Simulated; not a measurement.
# Fe4P2O10, PBE +U: a self-consistent calculation at fixed positions

Program: an electronic-structure code (development build), plane waves with its own PAW datasets. The cell matches entry 1545076 of the Crystallography Open Database, at 1.039 times its volume per atom.

## Input

Lengths are in Å, energies in eV and positions fractional. Keys for the starting density, mixing and convergence are left out.

```yaml
crystal:
  lattice:
    - [-2.70487875, 2.70487875, 6.32183185]
    - [2.70487875, -2.70487875, 6.32183185]
    - [2.70487875, 2.70487875, -6.32183185]
  atoms:
    - { symbol: Fe, position: [0.5, 0.5, 0.0] }
    - { symbol: Fe, position: [0.5, 0.0, 0.0] }
    - { symbol: Fe, position: [0.0, 0.5, 0.5] }
    - { symbol: Fe, position: [0.5, 0.5, 0.5] }
    - { symbol: P, position: [0.875, 0.125, 0.75] }
    - { symbol: P, position: [0.125, 0.875, 0.25] }
    - { symbol: O, position: [0.2963, 0.8077, 0.4886] }
    - { symbol: O, position: [0.8077, 0.8191, 0.5114] }
    - { symbol: O, position: [0.8191, 0.8077, 0.0114] }
    - { symbol: O, position: [0.8077, 0.2963, 0.9886] }
    - { symbol: O, position: [0.7037, 0.1923, 0.5114] }
    - { symbol: O, position: [0.1923, 0.7037, 0.0114] }
    - { symbol: O, position: [0.1809, 0.1923, 0.9886] }
    - { symbol: O, position: [0.1923, 0.1809, 0.4886] }
    - { symbol: O, position: [0.625, 0.375, 0.25] }
    - { symbol: O, position: [0.375, 0.625, 0.75] }
kpoints:
  mp_grid: { grid: [4, 4, 5], shift: [0.0, 0.0, 0.5] }
magnetization:
  spin_polarized: true
scf:
  occupations: { method: fermi_dirac, width: 0.0783 }
hamiltonian:
  pseudopotentials: { kind: paw }
  xc: pbe
  hubbard:
    projectors: all-electron-ortho-atomic
    sites: [{ species: Fe, l: d, u: 2.43, j: 0.6 }]
basis:
  ecutwfc: 420
```

## Result

- Free energy: -25106.5953 eV per cell, -1569.1622 eV per atom (its zero depends on the PAW datasets)
- Energy extrapolated to zero smearing: -25106.5774 eV per cell
- Valence electrons: 134
- k-points at the start of the run: 42 (the crystal's symmetry wasn't imposed)
- Spin: collinear
- Total spin moment of the cell: about 0.0 μB

Electrons near each atom are the smooth valence density's integral over a sphere (radii in Å: Fe 1.40, P 1.39, O 0.95). The spheres may overlap, only waves up to 11 Å⁻¹ are summed, and the values aren't ionic charges. The spin moments are the program's own, from other spheres that don't overlap.

| Atom | Electrons | Spin moment, μB |
|---|---|---|
| Fe 1 | 15.48 | -3.67 |
| Fe 2 | 15.48 | 3.67 |
| Fe 3 | 15.48 | -3.67 |
| Fe 4 | 15.48 | 3.67 |
| P 5 | 9.56 | 0.00 |
| P 6 | 9.56 | 0.00 |
| O 7 | 5.92 | 0.08 |
| O 8 | 5.92 | -0.08 |
| O 9 | 5.92 | 0.08 |
| O 10 | 5.92 | -0.08 |
| O 11 | 5.92 | 0.08 |
| O 12 | 5.92 | -0.08 |
| O 13 | 5.92 | 0.08 |
| O 14 | 5.92 | -0.08 |
| O 15 | 5.67 | 0.00 |
| O 16 | 5.67 | 0.00 |

Long-wave Fourier components of the smooth valence density, as its integral over the cell times exp(-iG·r), in electrons:

| h k l | d, Å | Re | Im |
|---|---|---|---|
| 0 1 0 | 4.974 | -21.5 | 0.00 |
| 0 1 -1 | 4.974 | 21.5 | 0.00 |
| 1 0 0 | 4.974 | -21.5 | 0.00 |
| 1 0 -1 | 4.974 | -21.5 | 0.00 |
| 1 2 -2 | 3.325 | -35.6 | 0.00 |
| 1 2 -1 | 3.325 | -35.6 | 0.00 |
| 2 1 -2 | 3.325 | -35.6 | 0.00 |
| 2 1 -1 | 3.325 | 35.6 | 0.00 |
| 0 2 -1 | 3.273 | -14.9 | 0.00 |
| 1 1 0 | 3.273 | 14.9 | 0.00 |
| 1 1 -2 | 3.273 | -14.9 | 0.00 |
| 2 0 -1 | 3.273 | 14.9 | 0.00 |
| 2 2 -2 | 3.161 | 37.8 | 0.00 |
| 1 -1 1 | 2.705 | -11.0 | 0.00 |

This state isn't known to be the ground state.
